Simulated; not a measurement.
# KScS2, r2SCAN: a self-consistent calculation at fixed positions

Program: an electronic-structure code (development build), plane waves with its own PAW datasets. The cell is a slab in vacuum. It was generated, and needn't be a real material.

## Input

Lengths are in Å, energies in eV and positions fractional. Keys for the starting density, mixing and convergence are left out.

```yaml
crystal:
  lattice:
    - [3.828678, 0.0, 0.0]
    - [0.119371, -7.6309, 0.0]
    - [0.0, 0.0, 18.63120819]
  atoms:
    - { symbol: K, position: [0.139554, 0.963435, 0.45622377] }
    - { symbol: Sc, position: [0.604104, 0.513632, 0.46802175] }
    - { symbol: S, position: [0.070983, 0.612669, 0.54374756] }
    - { symbol: S, position: [0.535237, 0.185002, 0.54377623] }
kpoints:
  mp_grid: { grid: [5, 3, 1], shift: [0.5, 0.0, 0.0] }
magnetization:
  spin_polarized: false
scf:
  occupations: { method: methfessel_paxton, width: 0.1417 }
  lower_state_search: "off"
hamiltonian:
  pseudopotentials: { kind: paw }
  xc: r2scan
efield:
  axis: 3
  dipole_correction: true
basis:
  ecutwfc: 500
```

## Result

- Free energy: -5496.3268 eV per cell, -1374.0817 eV per atom (its zero depends on the PAW datasets)
- Energy extrapolated to zero smearing: -5496.3221 eV per cell
- Valence electrons: 32
- k-points at the start of the run: 8
- Spin: not polarised

Electrons near each atom are the smooth valence density's integral over a sphere (radii in Å: K 1.40, Sc 1.40, S 1.32). The spheres may overlap, only waves up to 11 Å⁻¹ are summed, and the values aren't ionic charges.

| Atom | Electrons |
|---|---|
| K 1 | 7.87 |
| Sc 2 | 9.36 |
| S 3 | 5.24 |
| S 4 | 5.02 |

Long-wave Fourier components of the smooth valence density, as its integral over the cell times exp(-iG·r), in electrons:

| h k l | d, Å | Re | Im |
|---|---|---|---|
| 0 0 1 | 18.631 | -30.3 | -1.15 |
| 0 0 2 | 9.316 | 25.9 | 2.19 |
| 0 1 0 | 7.631 | -3.90 | 1.10 |
| 0 1 1 | 7.062 | 4.89 | -1.70 |
| 0 1 -1 | 7.062 | 2.75 | -0.41 |
| 0 0 3 | 6.210 | -19.7 | -3.18 |
| 0 1 2 | 5.903 | -5.55 | 2.11 |
| 0 1 -2 | 5.903 | -1.72 | -0.23 |
| 0 1 3 | 4.817 | 5.87 | -2.22 |
| 0 1 -3 | 4.817 | 1.02 | 0.65 |
| 0 0 4 | 4.658 | 13.1 | 4.21 |
| 0 1 4 | 3.976 | -5.85 | 1.91 |
| 0 1 -4 | 3.976 | -0.69 | -0.69 |
| 1 0 0 | 3.828 | -2.19 | -0.97 |

This state isn't known to be the ground state.
